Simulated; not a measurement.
# Sn4Ni4Y4, PBE with spin-orbit coupling: a self-consistent calculation at fixed positions

Program: an electronic-structure code (development build), plane waves with its own PAW datasets. The cell is strained, with displaced atoms. It was generated, and needn't be a real material.

## Input

Lengths are in Å, energies in eV and positions fractional. Keys for the starting density, mixing and convergence are left out.

```yaml
crystal:
  lattice:
    - [7.063282, 0.012596, 0.010214]
    - [0.007853, 4.412169, 0.004872]
    - [0.010987, 0.008406, 7.609332]
  atoms:
    - { symbol: Sn, position: [0.319163, 0.239104, 0.409251] }
    - { symbol: Sn, position: [0.205484, 0.76085, 0.928458] }
    - { symbol: Sn, position: [0.792485, 0.260271, 0.100592] }
    - { symbol: Sn, position: [0.693187, 0.713372, 0.57949] }
    - { symbol: Ni, position: [0.205038, 0.259579, 0.064195] }
    - { symbol: Ni, position: [0.285841, 0.724397, 0.58456] }
    - { symbol: Ni, position: [0.698888, 0.241272, 0.421209] }
    - { symbol: Ni, position: [0.793791, 0.703308, 0.929425] }
    - { symbol: "Y", position: [0.006208, 0.253018, 0.693193] }
    - { symbol: "Y", position: [0.462191, 0.738702, 0.211909] }
    - { symbol: "Y", position: [0.517994, 0.265105, 0.790094] }
    - { symbol: "Y", position: [0.979199, 0.760153, 0.290033] }
kpoints:
  mp_grid: { grid: [3, 4, 3], shift: [0.0, 0.0, 0.5] }
magnetization:
  noncollinear: true
  spin_orbit: true
scf:
  occupations: { method: fermi_dirac }
hamiltonian:
  pseudopotentials: { kind: paw_fr }
  xc: pbe
basis:
  ecutwfc: 420
```

## Result

- Free energy: -62869.8019 eV per cell, -5239.1502 eV per atom (its zero depends on the PAW datasets)
- Energy extrapolated to zero smearing: -62869.6910 eV per cell
- Valence electrons: 172
- k-points at the start of the run: 19
- Spin: spinor wavefunctions, with every site's spin moment under 0.01 μB

Electrons near each atom are the smooth valence density's integral over a sphere (radii in Å: Sn 1.40, Ni 1.38, Y 1.40). The spheres may overlap, only waves up to 11 Å⁻¹ are summed, and the values aren't ionic charges.

| Atom | Electrons |
|---|---|
| Sn 1 | 12.58 |
| Sn 2 | 12.60 |
| Sn 3 | 12.57 |
| Sn 4 | 12.57 |
| Ni 5 | 17.76 |
| Ni 6 | 17.65 |
| Ni 7 | 17.83 |
| Ni 8 | 17.68 |
| Y 9 | 8.88 |
| Y 10 | 9.05 |
| Y 11 | 8.94 |
| Y 12 | 8.96 |

Long-wave Fourier components of the smooth valence density, as its integral over the cell times exp(-iG·r), in electrons:

| h k l | d, Å | Re | Im |
|---|---|---|---|
| 0 0 1 | 7.609 | 0.17 | -1.93 |
| 1 0 0 | 7.063 | -2.47 | -0.29 |
| 1 0 1 | 5.184 | 21.4 | -1.56 |
| 1 0 -1 | 5.169 | 18.1 | -2.85 |
| 0 1 0 | 4.412 | -9.76 | -1.06 |
| 0 1 1 | 3.821 | -23.3 | -3.65 |
| 0 1 -1 | 3.813 | 18.8 | 5.61 |
| 0 0 2 | 3.805 | 31.3 | -1.79 |
| 1 1 0 | 3.748 | 3.37 | -1.90 |
| 1 -1 0 | 3.736 | -1.89 | -6.12 |
| 2 0 0 | 3.532 | -55.0 | 0.85 |
| 1 1 1 | 3.367 | -17.1 | -5.83 |
| 1 1 -1 | 3.358 | -24.3 | -4.83 |
| 1 -1 -1 | 3.354 | 16.9 | -4.40 |

This state isn't known to be the ground state.
